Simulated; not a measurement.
# CsTl3Zn4, r2SCAN: a self-consistent calculation at fixed positions

Program: an electronic-structure code (development build), plane waves with its own PAW datasets. The cell is a known structure type with other elements put in, at an estimated volume. It was generated, and needn't be a real material.

## Input

Lengths are in Å, energies in eV and positions fractional. Keys for the starting density, mixing and convergence are left out.

```yaml
crystal:
  lattice:
    - [4.398854, 0.0, 0.0]
    - [0.0, 4.398854, 0.0]
    - [0.0, 0.0, 11.125646]
  atoms:
    - { symbol: Cs, position: [0.0, 0.0, 0.5] }
    - { symbol: Tl, position: [0.5, 0.5, 0.27771] }
    - { symbol: Tl, position: [0.5, 0.5, 0.72229] }
    - { symbol: Tl, position: [0.0, 0.0, 0.0] }
    - { symbol: Zn, position: [0.0, 0.5, 0.15339] }
    - { symbol: Zn, position: [0.5, 0.0, 0.15339] }
    - { symbol: Zn, position: [0.0, 0.5, 0.84661] }
    - { symbol: Zn, position: [0.5, 0.0, 0.84661] }
kpoints:
  mp_grid: { grid: [4, 4, 2], shift: [0.5, 0.5, 0.5] }
magnetization:
  spin_polarized: false
scf:
  occupations: { method: fermi_dirac }
  lower_state_search: "off"
hamiltonian:
  pseudopotentials: { kind: paw }
  xc: r2scan
basis:
  ecutwfc: 500
```

## Result

- Free energy: -53362.8041 eV per cell, -6670.3505 eV per atom (its zero depends on the PAW datasets)
- Energy extrapolated to zero smearing: -53362.7651 eV per cell
- Valence electrons: 96
- k-points at the start of the run: 3
- Spin: not polarised

Electrons near each atom are the smooth valence density's integral over a sphere (radii in Å: Cs 1.40, Tl 1.40, Zn 1.40). The spheres may overlap, only waves up to 11 Å⁻¹ are summed, and the values aren't ionic charges.

| Atom | Electrons |
|---|---|
| Cs 1 | 6.71 |
| Tl 2 | 11.45 |
| Tl 3 | 11.45 |
| Tl 4 | 11.41 |
| Zn 5 | 11.25 |
| Zn 6 | 11.25 |
| Zn 7 | 11.25 |
| Zn 8 | 11.25 |

Long-wave Fourier components of the smooth valence density, as its integral over the cell times exp(-iG·r), in electrons:

| h k l | d, Å | Re | Im |
|---|---|---|---|
| 0 0 1 | 11.126 | 26.4 | 0.00 |
| 0 0 2 | 5.563 | -18.0 | 0.00 |
| 0 1 0 | 4.399 | -4.36 | 0.00 |
| 1 0 0 | 4.399 | -4.36 | 0.00 |
| 0 1 1 | 4.091 | 7.45 | 0.00 |
| 0 1 -1 | 4.091 | 7.45 | 0.00 |
| 1 0 1 | 4.091 | 7.45 | 0.00 |
| 1 0 -1 | 4.091 | 7.45 | 0.00 |
| 0 0 3 | 3.708 | -23.5 | 0.00 |
| 0 1 2 | 3.450 | 26.5 | 0.00 |
| 0 1 -2 | 3.450 | 26.5 | 0.00 |
| 1 0 2 | 3.450 | 26.5 | 0.00 |
| 1 0 -2 | 3.450 | 26.5 | 0.00 |
| 1 1 0 | 3.111 | -9.58 | 0.00 |

This state isn't known to be the ground state.
